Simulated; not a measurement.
# H2Cl2Er, r2SCAN +U with spin-orbit coupling: a self-consistent calculation at fixed positions

Program: an electronic-structure code (development build), plane waves with its own PAW datasets. The cell is a crystal's, with a point defect. It was generated, and needn't be a real material.

## Input

Lengths are in Å, energies in eV and positions fractional. Keys for the starting density, mixing and convergence are left out.

```yaml
crystal:
  lattice:
    - [1.84486, 3.331373, 0.003902]
    - [-1.832516, 3.324246, 0.053503]
    - [-1.957964, 1.186777, 8.979703]
  atoms:
    - { symbol: H, position: [0.214362, 0.576078, 0.589298] }
    - { symbol: H, position: [0.767199, 0.398066, 0.394689] }
    - { symbol: Cl, position: [0.367629, 0.186053, 0.1745] }
    - { symbol: Cl, position: [0.575716, 0.822129, 0.839282] }
    - { symbol: Er, position: [0.123517, 0.74673, 0.351262], spin: 3, spin_axis: [0.48446, 0.87481, 0.00102] }
kpoints:
  mp_grid: { grid: [6, 6, 2], shift: [0.0, 0.0, 0.5] }
magnetization:
  noncollinear: true
  spin_orbit: true
scf:
  occupations: { method: fermi_dirac }
hamiltonian:
  pseudopotentials: { kind: paw_fr }
  xc: r2scan
  hubbard:
    projectors: all-electron-ortho-atomic
    sites: [{ species: Er, l: f, u_eff: 6.05 }]
basis:
  ecutwfc: 500
```

## Result

- Free energy: -14278.2540 eV per cell, -2855.6508 eV per atom (its zero depends on the PAW datasets)
- Energy extrapolated to zero smearing: -14278.2087 eV per cell
- Valence electrons: 38
- k-points at the start of the run: 72
- Spin: spinor wavefunctions
- Total spin moment of the cell: about (1.9, 3.5, 0.0) μB

Electrons near each atom are the smooth valence density's integral over a sphere (radii in Å: H 0.66, Cl 1.28, Er 1.40). The spheres may overlap, only waves up to 11 Å⁻¹ are summed, and the values aren't ionic charges. The spin moments are the program's own, under a smooth weight round each atom that overlaps its neighbours', so an atom can show some of a neighbour's spin and they needn't add up to the total.

| Atom | Electrons | Spin moment (x, y, z), μB |
|---|---|---|
| H 1 | 0.56 | 0.12, 0.21, 0.00 |
| H 2 | 0.71 | 0.05, 0.10, 0.00 |
| Cl 3 | 6.27 | 0.00, 0.00, 0.00 |
| Cl 4 | 5.91 | 0.27, 0.49, 0.00 |
| Er 5 | 19.77 | 1.41, 2.55, 0.00 |

Eigenvalues of the Hubbard occupation matrices (spin and orbital together):

- Er 5 4f: 0.00 0.00 0.01 1.00 1.00 1.00 1.00 1.00 1.00 1.00 1.00 1.00 1.00 1.00

Long-wave Fourier components of the smooth valence density, as its integral over the cell times exp(-iG·r), in electrons:

| h k l | d, Å | Re | Im |
|---|---|---|---|
| 0 0 1 | 8.942 | -7.34 | -16.7 |
| 0 0 2 | 4.471 | -9.80 | 17.2 |
| 1 1 0 | 3.295 | 4.27 | 10.0 |
| 1 1 1 | 3.243 | 1.09 | -15.0 |
| 0 1 1 | 3.202 | 8.40 | -8.13 |
| 1 0 0 | 3.195 | 5.04 | -11.4 |
| 1 0 -1 | 3.145 | 1.94 | 14.7 |
| 0 1 0 | 3.101 | 1.41 | 14.4 |
| 0 0 3 | 2.981 | 7.21 | -3.51 |
| 1 1 -1 | 2.960 | -19.5 | 0.59 |
| 0 1 2 | 2.934 | -19.8 | -3.66 |
| 1 0 1 | 2.888 | -19.2 | -2.94 |
| 1 1 2 | 2.850 | -5.54 | 6.95 |
| 1 0 -2 | 2.782 | -5.05 | -5.08 |

This state isn't known to be the ground state. An open f shell has many self-consistent states, and a run often ends in a higher one.
